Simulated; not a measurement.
# YCl6LiCs2, r2SCAN: a self-consistent calculation at fixed positions

Program: an electronic-structure code (development build), plane waves with its own PAW datasets. The cell is a slab in vacuum. It was generated, and needn't be a real material.

## Input

Lengths are in Å, energies in eV and positions fractional. Keys for the starting density, mixing and convergence are left out.

```yaml
crystal:
  lattice:
    - [7.698292, 0.0, 0.0]
    - [3.850578, -6.609008, 0.0]
    - [0.0, 0.0, 21.40032029]
  atoms:
    - { symbol: "Y", position: [0.120565, 0.118157, 0.47475074] }
    - { symbol: Cl, position: [0.97466, 0.468434, 0.53720303] }
    - { symbol: Cl, position: [0.295137, 0.301141, 0.40360618] }
    - { symbol: Cl, position: [0.300888, 0.78364, 0.39852003] }
    - { symbol: Cl, position: [0.951197, 0.946074, 0.55307397] }
    - { symbol: Cl, position: [0.473073, 0.95904, 0.53228879] }
    - { symbol: Cl, position: [0.783157, 0.300038, 0.39719032] }
    - { symbol: Li, position: [0.802257, 0.77621, 0.60280968] }
    - { symbol: Cs, position: [0.459538, 0.455434, 0.53531842] }
    - { symbol: Cs, position: [0.784631, 0.813075, 0.40555316] }
kpoints:
  mp_grid: { grid: [3, 3, 1], shift: [0.0, 0.5, 0.0] }
magnetization:
  spin_polarized: false
scf:
  occupations: { method: fermi_dirac }
  lower_state_search: "off"
hamiltonian:
  pseudopotentials: { kind: paw }
  xc: r2scan
efield:
  axis: 3
  dipole_correction: true
basis:
  ecutwfc: 500
```

## Result

- Free energy: -21959.9697 eV per cell, -2195.9970 eV per atom (its zero depends on the PAW datasets)
- Energy extrapolated to zero smearing: -21959.9697 eV per cell
- Valence electrons: 74
- k-points at the start of the run: 5
- Spin: not polarised

Electrons near each atom are the smooth valence density's integral over a sphere (radii in Å: Y 1.40, Cl 1.28, Li 1.40, Cs 1.40). The spheres may overlap, only waves up to 11 Å⁻¹ are summed, and the values aren't ionic charges.

| Atom | Electrons |
|---|---|
| Y 1 | 8.63 |
| Cl 2 | 6.25 |
| Cl 3 | 6.19 |
| Cl 4 | 6.19 |
| Cl 5 | 6.24 |
| Cl 6 | 6.25 |
| Cl 7 | 6.18 |
| Li 8 | 2.46 |
| Cs 9 | 6.67 |
| Cs 10 | 6.67 |

Long-wave Fourier components of the smooth valence density, as its integral over the cell times exp(-iG·r), in electrons:

| h k l | d, Å | Re | Im |
|---|---|---|---|
| 0 0 1 | 21.400 | -65.7 | -10.1 |
| 0 0 2 | 10.700 | 44.3 | 14.1 |
| 0 0 3 | 7.133 | -18.9 | -9.37 |
| 1 1 0 | 6.653 | -1.98 | -4.05 |
| 1 0 0 | 6.652 | 5.58 | -3.02 |
| 0 1 0 | 6.609 | 6.15 | -2.69 |
| 1 1 1 | 6.353 | -0.49 | 2.94 |
| 1 1 -1 | 6.353 | 4.59 | 5.67 |
| 1 0 1 | 6.352 | -7.37 | 4.20 |
| 1 0 -1 | 6.352 | -3.14 | 2.70 |
| 0 1 1 | 6.315 | -8.28 | 2.65 |
| 0 1 -1 | 6.315 | -3.38 | 3.42 |
| 1 1 2 | 5.650 | 2.31 | -2.99 |
| 1 1 -2 | 5.650 | -6.65 | -6.96 |

This state isn't known to be the ground state.
